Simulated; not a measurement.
# Sn2S4, PBE: a self-consistent calculation at fixed positions

Program: an electronic-structure code (development build), plane waves with its own PAW datasets. The cell is a known structure type with other elements put in, at an estimated volume, with no exact symmetry. It was generated, and needn't be a real material.

## Input

Lengths are in Å, energies in eV and positions fractional. Keys for the starting density, mixing and convergence are left out.

```yaml
crystal:
  lattice:
    - [5.37802556, 2.98196254, 0.05185256]
    - [-1.87115157, 3.11788791, -0.01283891]
    - [3.67397554, -0.06208434, 5.32125086]
  atoms:
    - { symbol: Sn, position: [0.967468, 0.975323, 0.030242], spin: 0.1667 }
    - { symbol: Sn, position: [0.532978, 0.397138, 0.968255], spin: 0.1667 }
    - { symbol: S, position: [0.197879, 0.106312, 0.268751], spin: 0.1667 }
    - { symbol: S, position: [0.718218, 0.523176, 0.284543], spin: 0.1667 }
    - { symbol: S, position: [0.31697, 0.324448, 0.717513], spin: 0.1667 }
    - { symbol: S, position: [0.820324, 0.818312, 0.722144], spin: 0.1667 }
kpoints:
  mp_grid: { grid: [4, 5, 4], shift: [0.5, 0.5, 0.5] }
magnetization:
  spin_polarized: true
scf:
  occupations: { method: fermi_dirac, width: 0.0236 }
hamiltonian:
  pseudopotentials: { kind: paw }
  xc: pbe
basis:
  ecutwfc: 420
total_charge: 1.0
```

## Result

- Free energy: -15665.6044 eV per cell, -2610.9341 eV per atom (its zero depends on the PAW datasets)
- Energy extrapolated to zero smearing: -15665.6017 eV per cell
- Valence electrons: 51
- k-points at the start of the run: 40
- Spin: collinear, with every site's spin moment under 0.01 μB

Electrons near each atom are the smooth valence density's integral over a sphere (radii in Å: Sn 1.40, S 1.32). The spheres may overlap, only waves up to 11 Å⁻¹ are summed, and the values aren't ionic charges.

| Atom | Electrons |
|---|---|
| Sn 1 | 12.44 |
| Sn 2 | 12.28 |
| S 3 | 5.18 |
| S 4 | 5.40 |
| S 5 | 5.13 |
| S 6 | 5.34 |

Long-wave Fourier components of the smooth valence density, as its integral over the cell times exp(-iG·r), in electrons:

| h k l | d, Å | Re | Im |
|---|---|---|---|
| 1 0 1 | 5.353 | 0.15 | -0.57 |
| 0 0 1 | 5.288 | 18.9 | 0.06 |
| 1 0 0 | 5.275 | 0.66 | 4.63 |
| 0 1 -1 | 3.444 | 2.42 | -1.22 |
| 0 1 0 | 3.430 | 0.95 | -5.43 |
| 1 -1 1 | 3.176 | 9.27 | -3.29 |
| 1 1 0 | 3.082 | 11.0 | 5.32 |
| 1 0 2 | 3.080 | -1.08 | -2.97 |
| 2 0 1 | 3.073 | 10.9 | 0.79 |
| 1 0 -1 | 3.036 | 0.01 | 6.54 |
| 1 -1 2 | 2.740 | 8.31 | -3.54 |
| 1 -1 0 | 2.705 | 18.9 | -8.27 |
| 2 0 2 | 2.676 | 22.2 | -1.04 |
| 1 1 1 | 2.666 | 6.44 | 3.64 |

This state isn't known to be the ground state.
